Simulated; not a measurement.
# ErO4Bi2Cl, BLYP: a self-consistent calculation at fixed positions

Program: an electronic-structure code (development build), plane waves with its own PAW datasets. The cell matches entry 1526503 of the Crystallography Open Database, at 0.972 times its volume per atom.

## Input

Lengths are in Å, energies in eV and positions fractional. Keys for the starting density, mixing and convergence are left out.

```yaml
crystal:
  lattice:
    - [3.804783, 0.0, 0.0]
    - [0.0, 3.804783, 0.0]
    - [0.0, 0.0, 8.792611]
  atoms:
    - { symbol: Er, position: [0.0, 0.0, 0.0] }
    - { symbol: O, position: [0.5, 0.0, 0.848] }
    - { symbol: O, position: [0.0, 0.5, 0.848] }
    - { symbol: O, position: [0.5, 0.0, 0.152] }
    - { symbol: O, position: [0.0, 0.5, 0.152] }
    - { symbol: Bi, position: [0.5, 0.5, 0.7196] }
    - { symbol: Bi, position: [0.5, 0.5, 0.2804] }
    - { symbol: Cl, position: [0.0, 0.0, 0.5] }
kpoints:
  mp_grid: { grid: [5, 5, 2], shift: [0.5, 0.5, 0.5] }
magnetization:
  spin_polarized: false
scf:
  occupations: { method: fermi_dirac }
  lower_state_search: "off"
hamiltonian:
  pseudopotentials: { kind: paw }
  xc: blyp
basis:
  ecutwfc: 420
```

## Result

- Free energy: -40326.0463 eV per cell, -5040.7558 eV per atom (its zero depends on the PAW datasets)
- Energy extrapolated to zero smearing: -40325.7937 eV per cell
- Valence electrons: 83
- k-points at the start of the run: 6
- Spin: not polarised

Electrons near each atom are the smooth valence density's integral over a sphere (radii in Å: Er 1.40, O 0.95, Bi 1.40, Cl 1.28). The spheres may overlap, only waves up to 11 Å⁻¹ are summed, and the values aren't ionic charges.

| Atom | Electrons |
|---|---|
| Er 1 | 20.12 |
| O 2 | 5.74 |
| O 3 | 5.74 |
| O 4 | 5.74 |
| O 5 | 5.74 |
| Bi 6 | 12.79 |
| Bi 7 | 12.79 |
| Cl 8 | 6.23 |

Long-wave Fourier components of the smooth valence density, as its integral over the cell times exp(-iG·r), in electrons:

| h k l | d, Å | Re | Im |
|---|---|---|---|
| 0 0 1 | 8.793 | 22.5 | 0.00 |
| 0 0 2 | 4.396 | -4.06 | 0.00 |
| 0 1 0 | 3.805 | 1.96 | 0.00 |
| 1 0 0 | 3.805 | 1.96 | 0.00 |
| 0 1 1 | 3.492 | 15.2 | 0.00 |
| 0 1 -1 | 3.492 | 15.2 | 0.00 |
| 1 0 1 | 3.492 | 15.2 | 0.00 |
| 1 0 -1 | 3.492 | 15.2 | 0.00 |
| 0 0 3 | 2.931 | 2.01 | 0.00 |
| 0 1 2 | 2.877 | 31.4 | 0.00 |
| 0 1 -2 | 2.877 | 31.4 | 0.00 |
| 1 0 2 | 2.877 | 31.4 | 0.00 |
| 1 0 -2 | 2.877 | 31.4 | 0.00 |
| 1 1 0 | 2.690 | 13.5 | 0.00 |

This state isn't known to be the ground state.
